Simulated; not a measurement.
# Ba4Pd4, a composed functional: a self-consistent calculation at fixed positions

Program: an electronic-structure code (development build), plane waves with its own PAW datasets. The cell is a slab in vacuum. It was generated, and needn't be a real material.

## Input

Lengths are in Å, energies in eV and positions fractional. Keys for the starting density, mixing and convergence are left out.

```yaml
crystal:
  lattice:
    - [8.985052, 0.0, 0.0]
    - [-1.224847, 9.121687, 0.0]
    - [0.0, 0.0, 28.96872294]
  atoms:
    - { symbol: Ba, position: [0.501561, 0.766864, 0.47434684] }
    - { symbol: Ba, position: [0.650684, 0.88405, 0.70658009] }
    - { symbol: Ba, position: [0.607529, 0.383582, 0.34732529] }
    - { symbol: Ba, position: [0.847881, 0.602886, 0.5745063] }
    - { symbol: Pd, position: [0.01692, 0.034715, 0.29341991] }
    - { symbol: Pd, position: [0.145162, 0.115035, 0.5181934] }
    - { symbol: Pd, position: [0.109722, 0.078722, 0.40476165] }
    - { symbol: Pd, position: [0.259362, 0.234268, 0.65635523] }
kpoints:
  mp_grid: { grid: [2, 2, 1], shift: [0.0, 0.5, 0.0] }
magnetization:
  spin_polarized: false
scf:
  occupations: { method: fermi_dirac }
  lower_state_search: "off"
hamiltonian:
  pseudopotentials: { kind: paw }
  xc: { exchange: pbe, correlation: pbe }
efield:
  axis: 3
  dipole_correction: true
basis:
  ecutwfc: 420
```

## Result

- Free energy: -51672.8377 eV per cell, -6459.1047 eV per atom (its zero depends on the PAW datasets)
- Energy extrapolated to zero smearing: -51672.4928 eV per cell
- Valence electrons: 112
- k-points at the start of the run: 2
- Spin: not polarised

Electrons near each atom are the smooth valence density's integral over a sphere (radii in Å: Ba 1.40, Pd 1.40). The spheres may overlap, only waves up to 11 Å⁻¹ are summed, and the values aren't ionic charges.

| Atom | Electrons |
|---|---|
| Ba 1 | 7.24 |
| Ba 2 | 7.22 |
| Ba 3 | 7.21 |
| Ba 4 | 7.24 |
| Pd 5 | 16.93 |
| Pd 6 | 16.90 |
| Pd 7 | 16.88 |
| Pd 8 | 16.94 |

Long-wave Fourier components of the smooth valence density, as the integral over the cell of the density times exp(-iG·r), in electrons:

| h k l | d, Å | Re | Im |
|---|---|---|---|
| 0 0 1 | 28.969 | -74.2 | -6.14 |
| 0 0 2 | 14.484 | 5.09 | 4.58 |
| 0 0 3 | 9.656 | 22.8 | 0.46 |
| 0 1 0 | 9.122 | 41.0 | -27.1 |
| 1 0 0 | 8.905 | 25.1 | -24.8 |
| 0 1 1 | 8.701 | -27.2 | 3.53 |
| 0 1 -1 | 8.701 | -20.5 | 31.5 |
| 1 0 1 | 8.512 | -13.8 | 2.07 |
| 1 0 -1 | 8.512 | -19.1 | 41.1 |
| 0 1 2 | 7.719 | -2.63 | 18.1 |
| 0 1 -2 | 7.719 | -3.42 | -11.3 |
| 1 0 2 | 7.586 | -1.77 | -1.98 |
| 1 0 -2 | 7.586 | 5.73 | -22.0 |
| 0 0 4 | 7.242 | -0.08 | 0.38 |

This state isn't known to be the ground state.
